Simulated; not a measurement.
# Cr4Sc8, PBE: a self-consistent calculation at fixed positions

Program: an electronic-structure code (development build), plane waves with its own PAW datasets. The cell is disordered. It was generated, and needn't be a real material.

## Input

Lengths are in Å, energies in eV and positions fractional. Keys for the starting density, mixing and convergence are left out.

```yaml
crystal:
  lattice:
    - [6.545909, 0.202323, 0.524359]
    - [-0.164198, 6.108167, -1.453947]
    - [0.432873, 0.912218, 4.941405]
  atoms:
    - { symbol: Cr, position: [0.372932, 0.175816, 0.358744] }
    - { symbol: Cr, position: [0.840106, 0.60932, 0.467875] }
    - { symbol: Cr, position: [0.507112, 0.741618, 0.413932] }
    - { symbol: Cr, position: [0.668246, 0.373211, 0.196503] }
    - { symbol: Sc, position: [0.052918, 0.031579, 0.197978] }
    - { symbol: Sc, position: [0.752812, 0.180069, 0.583347] }
    - { symbol: Sc, position: [0.543096, 0.587646, 0.853718] }
    - { symbol: Sc, position: [0.18803, 0.766578, 0.772254] }
    - { symbol: Sc, position: [0.36478, 0.202425, 0.858674] }
    - { symbol: Sc, position: [0.211218, 0.524263, 0.276615] }
    - { symbol: Sc, position: [0.650028, 0.973671, 0.03719] }
    - { symbol: Sc, position: [0.002019, 0.390367, 0.877622] }
kpoints:
  mp_grid: { grid: [3, 3, 4], shift: [0.0, 0.0, 0.5] }
magnetization:
  spin_polarized: false
scf:
  occupations: { method: fermi_dirac }
  lower_state_search: "off"
hamiltonian:
  pseudopotentials: { kind: paw }
  xc: pbe
basis:
  ecutwfc: 420
```

## Result

- Free energy: -30587.1591 eV per cell, -2548.9299 eV per atom (its zero depends on the PAW datasets)
- Energy extrapolated to zero smearing: -30586.8909 eV per cell
- Valence electrons: 144
- k-points at the start of the run: 18
- Spin: not polarised

Electrons near each atom are the smooth valence density's integral over a sphere (radii in Å: Cr 1.40, Sc 1.40). The spheres may overlap, only waves up to 11 Å⁻¹ are summed, and the values aren't ionic charges.

| Atom | Electrons |
|---|---|
| Cr 1 | 13.72 |
| Cr 2 | 13.54 |
| Cr 3 | 13.63 |
| Cr 4 | 13.86 |
| Sc 5 | 9.85 |
| Sc 6 | 9.96 |
| Sc 7 | 10.11 |
| Sc 8 | 9.86 |
| Sc 9 | 10.18 |
| Sc 10 | 10.04 |
| Sc 11 | 10.01 |
| Sc 12 | 9.95 |

Long-wave Fourier components of the smooth valence density, as its integral over the cell times exp(-iG·r), in electrons:

| h k l | d, Å | Re | Im |
|---|---|---|---|
| 1 0 0 | 6.475 | -17.6 | 4.58 |
| 0 1 0 | 6.272 | -12.0 | -7.93 |
| 0 0 1 | 4.964 | -4.93 | -15.2 |
| 1 -1 0 | 4.518 | -4.55 | -7.67 |
| 1 1 0 | 4.492 | -3.09 | -6.92 |
| 1 0 1 | 4.306 | 5.28 | 1.03 |
| 0 1 -1 | 3.994 | 11.0 | -9.59 |
| 0 1 1 | 3.799 | -1.48 | -11.8 |
| 1 0 -1 | 3.653 | -0.44 | -11.0 |
| 1 -1 1 | 3.633 | -2.97 | -2.46 |
| 1 1 1 | 3.472 | 6.55 | 6.10 |
| 2 0 0 | 3.237 | -2.40 | -5.76 |
| 1 1 -1 | 3.205 | 5.86 | 3.63 |
| 0 2 0 | 3.136 | -7.02 | -18.0 |

This state isn't known to be the ground state.
